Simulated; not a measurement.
# Ba4O12Tb2Sb2, r2SCAN: a self-consistent calculation at fixed positions

Program: an electronic-structure code (development build), plane waves with its own PAW datasets. The cell is strained, with displaced atoms. It was generated, and needn't be a real material.

## Input

Lengths are in Å, energies in eV and positions fractional. Keys for the starting density, mixing and convergence are left out.

```yaml
crystal:
  lattice:
    - [-4.147339, 8.575182, 4.186936]
    - [4.158032, -0.054342, 4.306313]
    - [4.089989, 4.252065, 0.013701]
  atoms:
    - { symbol: Ba, position: [0.129349, 0.382348, 0.235162] }
    - { symbol: Ba, position: [0.617235, 0.874731, 0.222566] }
    - { symbol: Ba, position: [0.372907, 0.143078, 0.742632] }
    - { symbol: Ba, position: [0.877889, 0.625825, 0.764237] }
    - { symbol: O, position: [0.364252, 0.589726, 0.260853] }
    - { symbol: O, position: [0.887794, 0.098007, 0.261269] }
    - { symbol: O, position: [0.115897, 0.903517, 0.219856] }
    - { symbol: O, position: [0.61912, 0.362106, 0.255405] }
    - { symbol: O, position: [0.118171, 0.870814, 0.791778] }
    - { symbol: O, position: [0.622376, 0.379812, 0.753876] }
    - { symbol: O, position: [0.369103, 0.600931, 0.773899] }
    - { symbol: O, position: [0.881818, 0.125775, 0.765887] }
    - { symbol: O, position: [0.117315, 0.362898, 0.779644] }
    - { symbol: O, position: [0.608235, 0.830674, 0.785846] }
    - { symbol: O, position: [0.369633, 0.130363, 0.240444] }
    - { symbol: O, position: [0.899812, 0.643248, 0.218719] }
    - { symbol: Tb, position: [0.24416, 0.730894, 0.506822], spin: -6.0 }
    - { symbol: Tb, position: [0.750088, 0.249962, 0.507786], spin: 6.0 }
    - { symbol: Sb, position: [0.005886, 0.995646, 0.990748] }
    - { symbol: Sb, position: [0.495515, 0.515268, 0.982558] }
kpoints:
  mp_grid: { grid: [2, 4, 4], shift: [0.0, 0.5, 0.5] }
magnetization:
  spin_polarized: true
scf:
  occupations: { method: methfessel_paxton, width: 0.0972 }
hamiltonian:
  pseudopotentials: { kind: paw }
  xc: r2scan
basis:
  ecutwfc: 500
```

## Result

- Free energy: -63618.1740 eV per cell, -3180.9087 eV per atom (its zero depends on the PAW datasets)
- Energy extrapolated to zero smearing: -63618.1740 eV per cell
- Valence electrons: 180
- k-points at the start of the run: 16
- Spin: collinear
- Total spin moment of the cell: about 0.0 μB

Electrons near each atom are the smooth valence density's integral over a sphere (radii in Å: Ba 1.40, O 0.95, Tb 1.40, Sb 1.40). The spheres may overlap, only waves up to 11 Å⁻¹ are summed, and the values aren't ionic charges. The spin moments are the program's own, from other spheres that don't overlap.

| Atom | Electrons | Spin moment, μB |
|---|---|---|
| Ba 1 | 7.38 | 0.00 |
| Ba 2 | 7.34 | 0.00 |
| Ba 3 | 7.36 | 0.00 |
| Ba 4 | 7.35 | 0.00 |
| O 5 | 5.79 | -0.01 |
| O 6 | 5.74 | 0.01 |
| O 7 | 5.79 | 0.00 |
| O 8 | 5.68 | 0.01 |
| O 9 | 5.88 | 0.00 |
| O 10 | 5.77 | 0.01 |
| O 11 | 5.77 | 0.00 |
| O 12 | 5.74 | 0.00 |
| O 13 | 5.78 | -0.01 |
| O 14 | 5.83 | 0.00 |
| O 15 | 5.68 | -0.01 |
| O 16 | 5.77 | 0.00 |
| Tb 17 | 17.11 | -5.81 |
| Tb 18 | 17.04 | 5.80 |
| Sb 19 | 14.24 | 0.00 |
| Sb 20 | 13.82 | 0.00 |

Long-wave Fourier components of the smooth valence density, as its integral over the cell times exp(-iG·r), in electrons:

| h k l | d, Å | Re | Im |
|---|---|---|---|
| 1 0 0 | 9.709 | 2.14 | -3.45 |
| 0 1 0 | 5.180 | -3.09 | 0.17 |
| 1 0 1 | 5.130 | 0.62 | -2.55 |
| 0 1 1 | 5.001 | 2.17 | 1.39 |
| 1 -1 0 | 4.947 | -1.11 | 1.71 |
| 1 1 1 | 4.863 | -4.91 | -0.01 |
| 2 0 0 | 4.854 | -1.84 | -1.42 |
| 0 0 1 | 4.840 | 1.51 | 2.93 |
| 2 0 1 | 4.283 | 49.5 | -2.78 |
| 1 1 0 | 4.269 | 49.5 | 4.02 |
| 1 -1 -1 | 4.120 | 49.2 | -0.64 |
| 2 -1 0 | 3.901 | 1.34 | -4.47 |
| 2 1 1 | 3.898 | -1.42 | -0.89 |
| 1 0 -1 | 3.818 | 2.80 | -0.08 |

This state isn't known to be the ground state. An open f shell has many self-consistent states, and a run often ends in a higher one.
